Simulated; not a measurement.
# NbCrCl6, HSE06: a self-consistent calculation at fixed positions

Program: an electronic-structure code (development build), plane waves with its own PAW datasets. The cell is a known structure type with other elements put in, at an estimated volume. It was generated, and needn't be a real material.

## Input

Lengths are in Å, energies in eV and positions fractional. Keys for the starting density, mixing and convergence are left out.

```yaml
crystal:
  lattice:
    - [0.0, 7.078461, 0.0]
    - [7.078461, 0.0, 0.0]
    - [3.539231, 3.539231, -5.400007]
  atoms:
    - { symbol: Nb, position: [0.0, 0.0, 0.0] }
    - { symbol: Cr, position: [0.5, 0.5, 0.0] }
    - { symbol: Cl, position: [0.244, 0.244, 0.0] }
    - { symbol: Cl, position: [0.244, 0.756, 0.0] }
    - { symbol: Cl, position: [0.756, 0.756, 0.0] }
    - { symbol: Cl, position: [0.756, 0.244, 0.0] }
    - { symbol: Cl, position: [0.216, 0.216, 0.568] }
    - { symbol: Cl, position: [0.784, 0.784, 0.432] }
kpoints:
  mp_grid: { grid: [2, 2, 2], shift: [0, 0, 0] }
magnetization:
  spin_polarized: false
scf:
  occupations: { method: fermi_dirac }
hamiltonian:
  pseudopotentials: { kind: paw }
  xc: hse06
basis:
  ecutwfc: 420
```

## Result

The hybrid ran on the mesh above. Its free energy and density were then corrected to a 3×3×4 mesh, by adding the change that a PBE run showed between the two meshes.

- Free energy: -14416.8885 eV per cell, -1802.1111 eV per atom (its zero depends on the PAW datasets)
- Valence electrons: 69
- k-points at the start of the run: 4
- Spin: not polarised

Electrons near each atom are the smooth valence density's integral over a sphere (radii in Å: Nb 1.40, Cr 1.40, Cl 1.28). The spheres may overlap, only waves up to 11 Å⁻¹ are summed, and the values aren't ionic charges.

| Atom | Electrons |
|---|---|
| Nb 1 | 11.18 |
| Cr 2 | 12.61 |
| Cl 3 | 6.25 |
| Cl 4 | 6.25 |
| Cl 5 | 6.25 |
| Cl 6 | 6.25 |
| Cl 7 | 6.25 |
| Cl 8 | 6.25 |

Long-wave Fourier components of the smooth valence density, as its integral over the cell times exp(-iG·r), in electrons:

| h k l | d, Å | Re | Im |
|---|---|---|---|
| 0 1 0 | 5.920 | 1.70 | 0.00 |
| 0 1 1 | 5.920 | 1.70 | 0.00 |
| 1 0 0 | 5.920 | 1.70 | 0.00 |
| 1 0 1 | 5.920 | 1.70 | 0.00 |
| 0 0 1 | 5.400 | 34.2 | 0.00 |
| 1 1 1 | 5.005 | 32.1 | 0.00 |
| 1 -1 0 | 5.005 | 32.1 | 0.00 |
| 1 1 0 | 3.671 | 10.2 | 0.00 |
| 1 1 2 | 3.671 | 10.2 | 0.00 |
| 1 -1 1 | 3.671 | 10.2 | 0.00 |
| 1 -1 -1 | 3.671 | 10.2 | 0.00 |
| 0 2 1 | 3.539 | 9.25 | 0.00 |
| 2 0 1 | 3.539 | 9.25 | 0.00 |
| 0 1 -1 | 3.209 | -6.66 | 0.00 |

This state isn't known to be the ground state.
